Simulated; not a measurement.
# W4I4Br4, PBE: a self-consistent calculation at fixed positions

Program: an electronic-structure code (development build), plane waves with its own PAW datasets. The cell is a known structure type with other elements put in, then strained and with its atoms displaced. It was generated, and needn't be a real material.

## Input

Lengths are in Å, energies in eV and positions fractional. Keys for the starting density, mixing and convergence are left out.

```yaml
crystal:
  lattice:
    - [8.195232, 0.018355, -0.03676]
    - [0.010393, 4.48271, -0.004817]
    - [-0.043024, -0.009958, 9.474077]
  atoms:
    - { symbol: W, position: [0.74704, 0.649972, 0.343999] }
    - { symbol: W, position: [0.779392, 0.15828, 0.905543] }
    - { symbol: W, position: [0.217241, 0.735916, 0.143369] }
    - { symbol: W, position: [0.323235, 0.30058, 0.676786] }
    - { symbol: I, position: [0.00276, 0.254402, 0.314059] }
    - { symbol: I, position: [0.503655, 0.702384, 0.818602] }
    - { symbol: I, position: [0.521948, 0.220703, 0.20054] }
    - { symbol: I, position: [0.961866, 0.747037, 0.676379] }
    - { symbol: Br, position: [0.645761, 0.262435, 0.594018] }
    - { symbol: Br, position: [0.853027, 0.762693, 0.035945] }
    - { symbol: Br, position: [0.141775, 0.231198, 0.915276] }
    - { symbol: Br, position: [0.373299, 0.69629, 0.385217] }
kpoints:
  mp_grid: { grid: [3, 4, 2], shift: [0.5, 0.0, 0.5] }
magnetization:
  spin_polarized: false
scf:
  occupations: { method: fermi_dirac }
  lower_state_search: "off"
hamiltonian:
  pseudopotentials: { kind: paw }
  xc: pbe
basis:
  ecutwfc: 420
```

## Result

- Free energy: -82705.3229 eV per cell, -6892.1102 eV per atom (its zero depends on the PAW datasets)
- Energy extrapolated to zero smearing: -82704.9234 eV per cell
- Valence electrons: 152
- k-points at the start of the run: 12
- Spin: not polarised

Electrons near each atom are the smooth valence density's integral over a sphere (radii in Å: W 1.40, I 1.40, Br 1.40). The spheres may overlap, only waves up to 11 Å⁻¹ are summed, and the values aren't ionic charges.

| Atom | Electrons |
|---|---|
| W 1 | 11.92 |
| W 2 | 12.21 |
| W 3 | 11.90 |
| W 4 | 11.98 |
| I 5 | 15.02 |
| I 6 | 15.06 |
| I 7 | 15.00 |
| I 8 | 14.99 |
| Br 9 | 6.03 |
| Br 10 | 6.31 |
| Br 11 | 6.01 |
| Br 12 | 6.06 |

Long-wave Fourier components of the smooth valence density, as its integral over the cell times exp(-iG·r), in electrons:

| h k l | d, Å | Re | Im |
|---|---|---|---|
| 0 0 1 | 9.474 | 5.57 | -2.00 |
| 1 0 0 | 8.195 | -1.73 | 7.93 |
| 1 0 -1 | 6.226 | -4.99 | 3.42 |
| 1 0 1 | 6.170 | -4.91 | -3.86 |
| 0 0 2 | 4.737 | -36.7 | 4.60 |
| 0 1 0 | 4.483 | -7.55 | -0.42 |
| 1 0 -2 | 4.117 | 26.8 | 5.81 |
| 2 0 0 | 4.098 | 11.9 | 8.44 |
| 1 0 2 | 4.085 | -12.1 | 7.06 |
| 0 1 -1 | 4.055 | 20.4 | -0.66 |
| 0 1 1 | 4.049 | -0.93 | 1.60 |
| 1 1 0 | 3.940 | 3.90 | 7.67 |
| 1 -1 0 | 3.925 | 5.39 | -0.05 |
| 2 0 -1 | 3.773 | 5.37 | -7.58 |

This state isn't known to be the ground state.
